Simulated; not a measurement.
# Sn2Ni2Co2, a composed functional: a self-consistent calculation at fixed positions

Program: an electronic-structure code (development build), plane waves with its own PAW datasets. The cell is strained, with displaced atoms. It was generated, and needn't be a real material.

## Input

Lengths are in Å, energies in eV and positions fractional. Keys for the starting density, mixing and convergence are left out.

```yaml
crystal:
  lattice:
    - [1.991546, 3.501836, 0.073753]
    - [-2.072105, 3.548346, -0.032071]
    - [0.133769, 0.03042, 5.037543]
  atoms:
    - { symbol: Sn, position: [0.318671, 0.382864, 0.297329] }
    - { symbol: Sn, position: [0.651205, 0.655594, 0.707438] }
    - { symbol: Ni, position: [0.335428, 0.31796, 0.811275] }
    - { symbol: Ni, position: [0.610784, 0.670673, 0.181805] }
    - { symbol: Co, position: [0.028862, 0.937622, 0.067381] }
    - { symbol: Co, position: [0.040005, 0.940327, 0.458225] }
kpoints:
  mp_grid: { grid: [3, 3, 2], shift: [0, 0, 0] }
magnetization:
  spin_polarized: false
scf:
  occupations: { method: cold, width: 0.0138 }
hamiltonian:
  pseudopotentials: { kind: paw }
  xc: { preset: r2scan0, exx: 0.071 }
basis:
  ecutwfc: 500
```

## Result

The hybrid ran on the mesh above. Its free energy and density were then corrected to a 5×5×4 mesh, by adding the change that an r2SCAN run showed between the two meshes.

- Free energy: -34021.8451 eV per cell, -5670.3075 eV per atom (its zero depends on the PAW datasets)
- Valence electrons: 98
- k-points at the start of the run: 10
- Spin: not polarised

Electrons near each atom are the smooth valence density's integral over a sphere (radii in Å: Sn 1.40, Ni 1.38, Co 1.39). The spheres may overlap, only waves up to 11 Å⁻¹ are summed, and the values aren't ionic charges.

| Atom | Electrons |
|---|---|
| Sn 1 | 13.29 |
| Sn 2 | 12.72 |
| Ni 3 | 18.18 |
| Ni 4 | 18.72 |
| Co 5 | 17.66 |
| Co 6 | 17.81 |

Long-wave Fourier components of the smooth valence density, as its integral over the cell times exp(-iG·r), in electrons:

| h k l | d, Å | Re | Im |
|---|---|---|---|
| 0 0 1 | 5.032 | 5.75 | -9.81 |
| 0 1 0 | 3.553 | 0.16 | 11.3 |
| 1 1 0 | 3.524 | 9.69 | 2.39 |
| 1 0 0 | 3.482 | -1.35 | -9.95 |
| 0 1 -1 | 2.958 | -16.6 | 5.82 |
| 1 0 1 | 2.935 | -1.52 | -5.87 |
| 1 1 1 | 2.904 | -9.85 | -14.1 |
| 1 1 -1 | 2.869 | 3.05 | 12.6 |
| 0 1 1 | 2.850 | 11.3 | -5.64 |
| 1 0 -1 | 2.797 | -9.00 | 6.90 |
| 0 0 2 | 2.516 | -11.3 | -3.23 |
| 0 1 -2 | 2.093 | 7.27 | 7.89 |
| 1 0 2 | 2.091 | 45.9 | -0.63 |
| 1 1 2 | 2.060 | 4.84 | -1.87 |

This state isn't known to be the ground state.
